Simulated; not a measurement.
# Ir4Cm2, a composed functional: a self-consistent calculation at fixed positions

Program: an electronic-structure code (development build), plane waves with its own PAW datasets. The cell matches entry 1524325 of the Crystallography Open Database, at 1.000 times its volume per atom.

## Input

Lengths are in Å, energies in eV and positions fractional. Keys for the starting density, mixing and convergence are left out.

```yaml
crystal:
  lattice:
    - [0.0, 3.780477, 3.780477]
    - [3.780477, 0.0, 3.780477]
    - [3.780477, 3.780477, 0.0]
  atoms:
    - { symbol: Ir, position: [0.625, 0.625, 0.625], spin: 1.0 }
    - { symbol: Ir, position: [0.125, 0.625, 0.625], spin: 1.0 }
    - { symbol: Ir, position: [0.625, 0.625, 0.125], spin: 1.0 }
    - { symbol: Ir, position: [0.625, 0.125, 0.625], spin: 1.0 }
    - { symbol: Cm, position: [0.0, 0.0, 0.0], spin: 7.0 }
    - { symbol: Cm, position: [0.25, 0.25, 0.25], spin: 7.0 }
kpoints:
  mp_grid: { grid: [3, 3, 3], shift: [0, 0, 0] }
magnetization:
  spin_polarized: true
scf:
  occupations: { method: fermi_dirac }
hamiltonian:
  pseudopotentials: { kind: paw }
  xc:
    exchange: pbe
    correlation: pbe
    exx: { coeff: 0.178, omega: 0.266 }
basis:
  ecutwfc: 420
```

## Result

The hybrid ran on the mesh above. Its free energy and density were then corrected to a 4×4×4 mesh, by adding the change that a PBE run showed between the two meshes.

- Free energy: -80135.6621 eV per cell, -13355.9437 eV per atom (its zero depends on the PAW datasets)
- Valence electrons: 104
- k-points at the start of the run: 4
- Spin: collinear
- Total spin moment of the cell: about 13.6 μB

Electrons near each atom are the smooth valence density's integral over a sphere (radii in Å: Ir 1.40, Cm 1.40). The spheres may overlap, only waves up to 11 Å⁻¹ are summed, and the values aren't ionic charges. The spin moments are the program's own, from other spheres that don't overlap.

| Atom | Electrons | Spin moment, μB |
|---|---|---|
| Ir 1 | 16.19 | -0.17 |
| Ir 2 | 16.19 | -0.17 |
| Ir 3 | 16.19 | -0.17 |
| Ir 4 | 16.19 | -0.17 |
| Cm 5 | 15.45 | 6.88 |
| Cm 6 | 15.45 | 6.88 |

Long-wave Fourier components of the smooth valence density, as its integral over the cell times exp(-iG·r), in electrons:

| h k l | d, Å | Re | Im |
|---|---|---|---|
| 0 0 1 | 4.365 | -5.59 | 5.59 |
| 0 1 0 | 4.365 | -5.59 | 5.59 |
| 1 0 0 | 4.365 | -5.59 | 5.59 |
| 1 1 1 | 4.365 | -5.59 | -5.59 |
| 1 2 1 | 2.673 | 16.6 | 0.00 |
| 2 1 1 | 2.673 | 16.6 | 0.00 |
| 0 1 -1 | 2.673 | 16.6 | 0.00 |
| 1 0 -1 | 2.673 | 16.6 | 0.00 |
| 1 1 2 | 2.673 | 16.6 | 0.00 |
| 1 -1 0 | 2.673 | 16.6 | 0.00 |
| 0 1 2 | 2.280 | 16.8 | 16.8 |
| 0 2 1 | 2.280 | 16.8 | 16.8 |
| 1 0 2 | 2.280 | 16.8 | 16.8 |
| 1 1 -1 | 2.280 | 16.8 | -16.8 |

This state isn't known to be the ground state. An open f shell has many self-consistent states, and a run often ends in a higher one.
